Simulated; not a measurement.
# S8Cs4Bi4Cu2Hg2Nd2Se6, revPBE: a self-consistent calculation at fixed positions

Program: an electronic-structure code (development build), plane waves with its own PAW datasets. The cell is a stack of two films. It was generated, and needn't be a real material.

## Input

Lengths are in Å, energies in eV and positions fractional. Keys for the starting density, mixing and convergence are left out.

```yaml
crystal:
  lattice:
    - [4.175521, 0.016119, -0.030991]
    - [2.116558, 7.332083, -0.108538]
    - [-0.19386, -0.325777, 26.055689]
  atoms:
    - { symbol: S, position: [0.867236, 0.410979, 0.109395] }
    - { symbol: S, position: [0.355735, 0.425461, 0.364282] }
    - { symbol: Cs, position: [0.726758, 0.70451, 0.294078] }
    - { symbol: Cs, position: [0.504231, 0.132085, 0.039554] }
    - { symbol: S, position: [0.639098, 0.907906, 0.176097] }
    - { symbol: S, position: [0.610331, 0.935293, 0.429845] }
    - { symbol: S, position: [0.868435, 0.405247, 0.476305] }
    - { symbol: S, position: [0.356388, 0.432364, 0.222739] }
    - { symbol: Bi, position: [0.989545, 0.157916, 0.198677] }
    - { symbol: Bi, position: [0.229533, 0.681603, 0.455169] }
    - { symbol: Bi, position: [0.253516, 0.626158, 0.142448] }
    - { symbol: Bi, position: [0.9758, 0.211216, 0.398561] }
    - { symbol: S, position: [0.02696, 0.092739, 0.288588] }
    - { symbol: S, position: [0.188643, 0.749842, 0.034473] }
    - { symbol: Cu, position: [0.763475, 0.605867, 0.046029] }
    - { symbol: Cu, position: [0.459654, 0.230857, 0.30101] }
    - { symbol: Hg, position: [0.843988, 0.058779, 0.940323] }
    - { symbol: Hg, position: [0.922227, 0.891372, 0.708189] }
    - { symbol: Nd, position: [0.374327, 0.971127, 0.594235] }
    - { symbol: Nd, position: [0.370553, 0.973836, 0.82585] }
    - { symbol: Cs, position: [0.120324, 0.49426, 0.941191] }
    - { symbol: Cs, position: [0.633558, 0.466945, 0.70969] }
    - { symbol: Se, position: [0.743939, 0.221607, 0.571663] }
    - { symbol: Se, position: [0.006208, 0.723505, 0.803447] }
    - { symbol: Se, position: [0.003566, 0.72762, 0.615229] }
    - { symbol: Se, position: [0.755899, 0.22024, 0.847222] }
    - { symbol: Se, position: [0.425935, 0.849005, 0.942269] }
    - { symbol: Se, position: [0.318138, 0.097113, 0.709602] }
kpoints:
  mp_grid: { grid: [5, 3, 1], shift: [0.5, 0.0, 0.5] }
magnetization:
  spin_polarized: false
scf:
  occupations: { method: fermi_dirac }
  lower_state_search: "off"
hamiltonian:
  pseudopotentials: { kind: paw }
  xc: revpbe
basis:
  ecutwfc: 420
```

## Result

- Free energy: -168012.3477 eV per cell, -6000.4410 eV per atom (its zero depends on the PAW datasets)
- Energy extrapolated to zero smearing: -168011.6710 eV per cell
- Valence electrons: 346
- k-points at the start of the run: 8
- Spin: not polarised

Electrons near each atom are the smooth valence density's integral over a sphere (radii in Å: S 1.32, Cs 1.40, Bi 1.40, Cu 1.40, Hg 1.40, Nd 1.40, Se 1.40). The spheres may overlap, only waves up to 11 Å⁻¹ are summed, and the values aren't ionic charges.

| Atom | Electrons |
|---|---|
| S 1 | 5.41 |
| S 2 | 5.41 |
| Cs 3 | 6.72 |
| Cs 4 | 6.74 |
| S 5 | 5.25 |
| S 6 | 5.19 |
| S 7 | 5.27 |
| S 8 | 5.36 |
| Bi 9 | 12.71 |
| Bi 10 | 12.56 |
| Bi 11 | 12.67 |
| Bi 12 | 12.70 |
| S 13 | 5.50 |
| S 14 | 5.35 |
| Cu 15 | 18.64 |
| Cu 16 | 18.76 |
| Hg 17 | 18.72 |
| Hg 18 | 18.68 |
| Nd 19 | 11.52 |
| Nd 20 | 11.54 |
| Cs 21 | 6.74 |
| Cs 22 | 6.71 |
| Se 23 | 14.96 |
| Se 24 | 15.07 |
| Se 25 | 15.08 |
| Se 26 | 15.09 |
| Se 27 | 15.10 |
| Se 28 | 15.14 |

Long-wave Fourier components of the smooth valence density, as its integral over the cell times exp(-iG·r), in electrons:

| h k l | d, Å | Re | Im |
|---|---|---|---|
| 0 0 1 | 26.047 | 16.8 | 22.2 |
| 0 0 2 | 13.024 | -10.9 | 3.03 |
| 0 0 3 | 8.682 | 21.4 | 7.43 |
| 0 1 0 | 7.322 | 44.0 | 0.40 |
| 0 1 -1 | 7.096 | 29.2 | -26.2 |
| 0 1 1 | 7.003 | -33.5 | 65.9 |
| 0 0 4 | 6.512 | -5.38 | 7.76 |
| 0 1 -2 | 6.452 | -49.2 | 5.32 |
| 0 1 2 | 6.315 | 6.94 | 35.8 |
| 0 1 -3 | 5.668 | -15.6 | -33.6 |
| 0 1 3 | 5.529 | 42.4 | 34.0 |
| 0 0 5 | 5.210 | 9.86 | -0.76 |
| 0 1 -4 | 4.928 | 14.8 | -19.5 |
| 0 1 4 | 4.806 | -11.1 | 33.7 |

This state isn't known to be the ground state.
